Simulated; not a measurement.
# Te2AgSbAs, PBE: a self-consistent calculation at fixed positions

Program: an electronic-structure code (development build), plane waves with its own PAW datasets. The cell is a crystal's, with a point defect. It was generated, and needn't be a real material.

## Input

Lengths are in Å, energies in eV and positions fractional. Keys for the starting density, mixing and convergence are left out.

```yaml
crystal:
  lattice:
    - [4.646245, 0.045814, 0.046992]
    - [-2.283446, 4.216108, -0.020015]
    - [-2.233157, 1.396663, 7.404888]
  atoms:
    - { symbol: Te, position: [0.332585, 0.754409, 0.77218] }
    - { symbol: Te, position: [0.798518, 0.264571, 0.25782] }
    - { symbol: Ag, position: [0.529169, 0.524981, 0.47092] }
    - { symbol: Sb, position: [0.003544, 0.061536, 0.998817] }
    - { symbol: As, position: [0.776817, 0.128935, 0.600964] }
kpoints:
  mp_grid: { grid: [5, 4, 3], shift: [0.0, 0.5, 0.0] }
magnetization:
  spin_polarized: false
scf:
  occupations: { method: fermi_dirac }
  lower_state_search: "off"
hamiltonian:
  pseudopotentials: { kind: paw }
  xc: pbe
basis:
  ecutwfc: 420
```

## Result

- Free energy: -32889.3892 eV per cell, -6577.8778 eV per atom (its zero depends on the PAW datasets)
- Energy extrapolated to zero smearing: -32889.3380 eV per cell
- Valence electrons: 81
- k-points at the start of the run: 30
- Spin: not polarised

Electrons near each atom are the smooth valence density's integral over a sphere (radii in Å: Te 1.40, Ag 1.40, Sb 1.40, As 1.40). The spheres may overlap, only waves up to 11 Å⁻¹ are summed, and the values aren't ionic charges.

| Atom | Electrons |
|---|---|
| Te 1 | 14.10 |
| Te 2 | 14.04 |
| Ag 3 | 17.97 |
| Sb 4 | 12.90 |
| As 5 | 14.17 |

Long-wave Fourier components of the smooth valence density, as its integral over the cell times exp(-iG·r), in electrons:

| h k l | d, Å | Re | Im |
|---|---|---|---|
| 0 0 1 | 7.426 | -13.7 | 4.99 |
| 0 1 0 | 4.163 | 2.66 | -10.4 |
| 1 0 0 | 4.052 | -4.16 | 15.1 |
| 1 -1 -1 | 3.964 | 8.69 | 2.85 |
| 0 1 1 | 3.963 | 0.68 | 11.5 |
| 1 0 -1 | 3.830 | 7.96 | -8.82 |
| 1 -1 0 | 3.820 | -3.27 | 20.1 |
| 0 0 2 | 3.713 | 5.50 | -1.43 |
| 0 1 -1 | 3.371 | 31.6 | -5.61 |
| 1 0 1 | 3.335 | 33.0 | -17.3 |
| 1 -1 -2 | 3.244 | 30.9 | -8.69 |
| 0 1 2 | 3.073 | -10.2 | -14.5 |
| 1 -1 1 | 3.019 | -7.34 | -7.23 |
| 1 0 -2 | 2.992 | -10.6 | 10.7 |

This state isn't known to be the ground state.
